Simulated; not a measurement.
# Ag2Na5S4Ta, PBE: a self-consistent calculation at fixed positions

Program: an electronic-structure code (development build), plane waves with its own PAW datasets. The cell is a crystal's, with a point defect. It was generated, and needn't be a real material.

## Input

Lengths are in Å, energies in eV and positions fractional. Keys for the starting density, mixing and convergence are left out.

```yaml
crystal:
  lattice:
    - [-0.024785, -0.008216, 7.017262]
    - [6.504889, 0.049693, -0.02293]
    - [3.313832, 6.438636, -3.52759]
  atoms:
    - { symbol: Ag, position: [0.969723, 0.023989, 0.960818] }
    - { symbol: Ag, position: [0.529879, 0.998078, 0.027271] }
    - { symbol: Na, position: [0.271239, 0.490005, 0.023431] }
    - { symbol: Na, position: [0.739345, 0.499802, 0.009116] }
    - { symbol: S, position: [0.122186, 0.120977, 0.269249] }
    - { symbol: S, position: [0.874669, 0.900683, 0.712127] }
    - { symbol: S, position: [0.381965, 0.380672, 0.763942] }
    - { symbol: S, position: [0.654528, 0.651712, 0.222801] }
    - { symbol: Na, position: [0.494611, 0.743324, 0.458079] }
    - { symbol: Na, position: [0.022151, 0.221744, 0.512284] }
    - { symbol: Ta, position: [0.520785, 0.249565, 0.520861] }
    - { symbol: Na, position: [0.956611, 0.805775, 0.456622] }
kpoints:
  mp_grid: { grid: [3, 3, 3], shift: [0.0, 0.0, 0.0] }
magnetization:
  spin_polarized: false
scf:
  occupations: { method: fermi_dirac }
  lower_state_search: "off"
hamiltonian:
  pseudopotentials: { kind: paw }
  xc: pbe
basis:
  ecutwfc: 420
```

## Result

- Free energy: -36155.9389 eV per cell, -3012.9949 eV per atom (its zero depends on the PAW datasets)
- Energy extrapolated to zero smearing: -36155.7279 eV per cell
- Valence electrons: 120
- k-points at the start of the run: 14
- Spin: not polarised

Electrons near each atom are the smooth valence density's integral over a sphere (radii in Å: Ag 1.40, Na 1.40, S 1.32, Ta 1.40). The spheres may overlap, only waves up to 11 Å⁻¹ are summed, and the values aren't ionic charges.

| Atom | Electrons |
|---|---|
| Ag 1 | 18.05 |
| Ag 2 | 18.44 |
| Na 3 | 8.25 |
| Na 4 | 8.31 |
| S 5 | 5.26 |
| S 6 | 5.40 |
| S 7 | 5.32 |
| S 8 | 5.66 |
| Na 9 | 8.30 |
| Na 10 | 8.36 |
| Ta 11 | 10.77 |
| Na 12 | 8.39 |

Long-wave Fourier components of the smooth valence density, as its integral over the cell times exp(-iG·r), in electrons:

| h k l | d, Å | Re | Im |
|---|---|---|---|
| 0 0 1 | 6.409 | 14.6 | -2.79 |
| 1 0 -1 | 6.161 | -1.10 | -1.02 |
| 1 0 0 | 6.149 | -3.94 | 9.49 |
| 0 1 1 | 5.836 | 18.7 | 2.46 |
| 0 1 0 | 5.765 | 22.3 | -5.56 |
| 1 -1 -1 | 4.787 | -4.90 | 3.91 |
| 1 1 0 | 4.754 | 3.78 | 5.27 |
| 1 -1 -2 | 3.859 | -7.32 | -5.30 |
| 1 1 1 | 3.836 | -15.7 | 9.30 |
| 1 -1 0 | 3.812 | 21.6 | 8.25 |
| 1 1 -1 | 3.801 | 12.0 | -6.22 |
| 1 0 -2 | 3.653 | -4.05 | -5.85 |
| 1 0 1 | 3.646 | -2.25 | 8.48 |
| 0 1 2 | 3.596 | 8.00 | 0.76 |

This state isn't known to be the ground state.
